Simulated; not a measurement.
# Na6S8Sb2, a composed functional: a self-consistent calculation at fixed positions

Program: an electronic-structure code (development build), plane waves with its own PAW datasets. The cell is strained, with displaced atoms. It was generated, and needn't be a real material.

## Input

Lengths are in Å, energies in eV and positions fractional. Keys for the starting density, mixing and convergence are left out.

```yaml
crystal:
  lattice:
    - [7.363582, -0.108838, 0.029197]
    - [-0.108838, 6.782704, 0.118765]
    - [0.029703, 0.120825, 7.434103]
  atoms:
    - { symbol: Na, position: [0.009104, 0.50207, 0.066736] }
    - { symbol: Na, position: [0.498104, 0.047053, 0.952392] }
    - { symbol: Na, position: [0.484299, 0.007964, 0.488511] }
    - { symbol: Na, position: [0.012724, 0.523289, 0.550186] }
    - { symbol: Na, position: [0.036319, 0.051745, 0.500031] }
    - { symbol: Na, position: [0.519254, 0.473488, 0.996526] }
    - { symbol: S, position: [0.186588, 0.179938, 0.188974] }
    - { symbol: S, position: [0.134178, 0.785115, 0.820411] }
    - { symbol: S, position: [0.787514, 0.807497, 0.210474] }
    - { symbol: S, position: [0.852869, 0.228474, 0.800074] }
    - { symbol: S, position: [0.724939, 0.294295, 0.354145] }
    - { symbol: S, position: [0.687325, 0.664422, 0.703777] }
    - { symbol: S, position: [0.288834, 0.650815, 0.311362] }
    - { symbol: S, position: [0.361309, 0.303841, 0.710138] }
    - { symbol: Sb, position: [0.950051, 0.032644, 0.000114] }
    - { symbol: Sb, position: [0.514567, 0.497132, 0.504303] }
kpoints:
  mp_grid: { grid: [3, 3, 3], shift: [0.0, 0.5, 0.0] }
magnetization:
  spin_polarized: false
scf:
  occupations: { method: fermi_dirac, width: 0.0193 }
  lower_state_search: "off"
hamiltonian:
  pseudopotentials: { kind: paw }
  xc: { exchange: { rpw86: 0.74, b88: 0.26 }, correlation: lyp }
basis:
  ecutwfc: 420
```

## Result

- Free energy: -29341.2783 eV per cell, -1833.8299 eV per atom (its zero depends on the PAW datasets)
- Energy extrapolated to zero smearing: -29341.2783 eV per cell
- Valence electrons: 132
- k-points at the start of the run: 14
- Spin: not polarised

Electrons near each atom are the smooth valence density's integral over a sphere (radii in Å: Na 1.40, S 1.32, Sb 1.40). The spheres may overlap, only waves up to 11 Å⁻¹ are summed, and the values aren't ionic charges.

| Atom | Electrons |
|---|---|
| Na 1 | 8.32 |
| Na 2 | 8.22 |
| Na 3 | 8.24 |
| Na 4 | 8.28 |
| Na 5 | 8.25 |
| Na 6 | 8.24 |
| S 7 | 5.32 |
| S 8 | 5.24 |
| S 9 | 5.25 |
| S 10 | 5.57 |
| S 11 | 5.33 |
| S 12 | 5.41 |
| S 13 | 5.26 |
| S 14 | 5.49 |
| Sb 15 | 13.36 |
| Sb 16 | 13.39 |

Long-wave Fourier components of the smooth valence density, as the integral over the cell of the density times exp(-iG·r), in electrons:

| h k l | d, Å | Re | Im |
|---|---|---|---|
| 0 0 1 | 7.431 | -1.51 | 2.49 |
| 1 0 0 | 7.361 | 1.78 | 3.73 |
| 0 1 0 | 6.777 | -3.85 | -9.37 |
| 1 0 1 | 5.252 | 12.2 | 0.53 |
| 1 0 -1 | 5.207 | 14.5 | 7.11 |
| 0 1 1 | 5.094 | 13.9 | -2.74 |
| 1 -1 0 | 5.065 | 11.6 | -1.44 |
| 0 1 -1 | 4.925 | 11.1 | -2.24 |
| 1 1 0 | 4.910 | 12.1 | 1.37 |
| 1 -1 -1 | 4.223 | -4.20 | 3.43 |
| 1 1 1 | 4.155 | -0.86 | 7.85 |
| 1 -1 1 | 4.148 | 5.99 | 3.43 |
| 1 1 -1 | 4.041 | 0.71 | 5.73 |
| 0 0 2 | 3.715 | 37.5 | -1.85 |

This state isn't known to be the ground state.
